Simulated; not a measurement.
# TbPb3, PBE: a self-consistent calculation at fixed positions

Program: an electronic-structure code (development build), plane waves with its own PAW datasets. The cell matches entry 1538899 of the Crystallography Open Database, at 1.047 times its volume per atom.

## Input

Lengths are in Å, energies in eV and positions fractional. Keys for the starting density, mixing and convergence are left out.

```yaml
crystal:
  lattice:
    - [4.884487, 0.0, 0.0]
    - [0.0, 4.884487, 0.0]
    - [0.0, 0.0, 4.884487]
  atoms:
    - { symbol: Tb, position: [0.0, 0.0, 0.0] }
    - { symbol: Pb, position: [0.0, 0.5, 0.5] }
    - { symbol: Pb, position: [0.5, 0.0, 0.5] }
    - { symbol: Pb, position: [0.5, 0.5, 0.0] }
kpoints:
  mp_grid: { grid: [4, 4, 4], shift: [0.0, 0.0, 0.0] }
magnetization:
  spin_polarized: false
scf:
  occupations: { method: fermi_dirac }
  lower_state_search: "off"
hamiltonian:
  pseudopotentials: { kind: paw }
  xc: pbe
basis:
  ecutwfc: 420
```

## Result

- Free energy: -45659.5123 eV per cell, -11414.8781 eV per atom (its zero depends on the PAW datasets)
- Energy extrapolated to zero smearing: -45659.0935 eV per cell
- Valence electrons: 61
- k-points at the start of the run: 10
- Spin: not polarised

Electrons near each atom are the smooth valence density's integral over a sphere (radii in Å: Tb 1.40, Pb 1.40). The spheres may overlap, only waves up to 11 Å⁻¹ are summed, and the values aren't ionic charges.

| Atom | Electrons |
|---|---|
| Tb 1 | 16.84 |
| Pb 2 | 12.04 |
| Pb 3 | 12.04 |
| Pb 4 | 12.04 |

Long-wave Fourier components of the smooth valence density, as its integral over the cell times exp(-iG·r), in electrons:

| h k l | d, Å | Re | Im |
|---|---|---|---|
| 0 0 1 | 4.885 | 4.53 | 0.00 |
| 0 1 0 | 4.885 | 4.53 | 0.00 |
| 1 0 0 | 4.885 | 4.53 | 0.00 |
| 0 1 1 | 3.454 | 4.23 | 0.00 |
| 0 1 -1 | 3.454 | 4.23 | 0.00 |
| 1 0 1 | 3.454 | 4.23 | 0.00 |
| 1 0 -1 | 3.454 | 4.23 | 0.00 |
| 1 1 0 | 3.454 | 4.23 | 0.00 |
| 1 -1 0 | 3.454 | 4.23 | 0.00 |
| 1 1 1 | 2.820 | 32.0 | 0.00 |
| 1 1 -1 | 2.820 | 32.0 | 0.00 |
| 1 -1 1 | 2.820 | 32.0 | 0.00 |
| 1 -1 -1 | 2.820 | 32.0 | 0.00 |
| 0 0 2 | 2.442 | 27.2 | 0.00 |

This state isn't known to be the ground state.
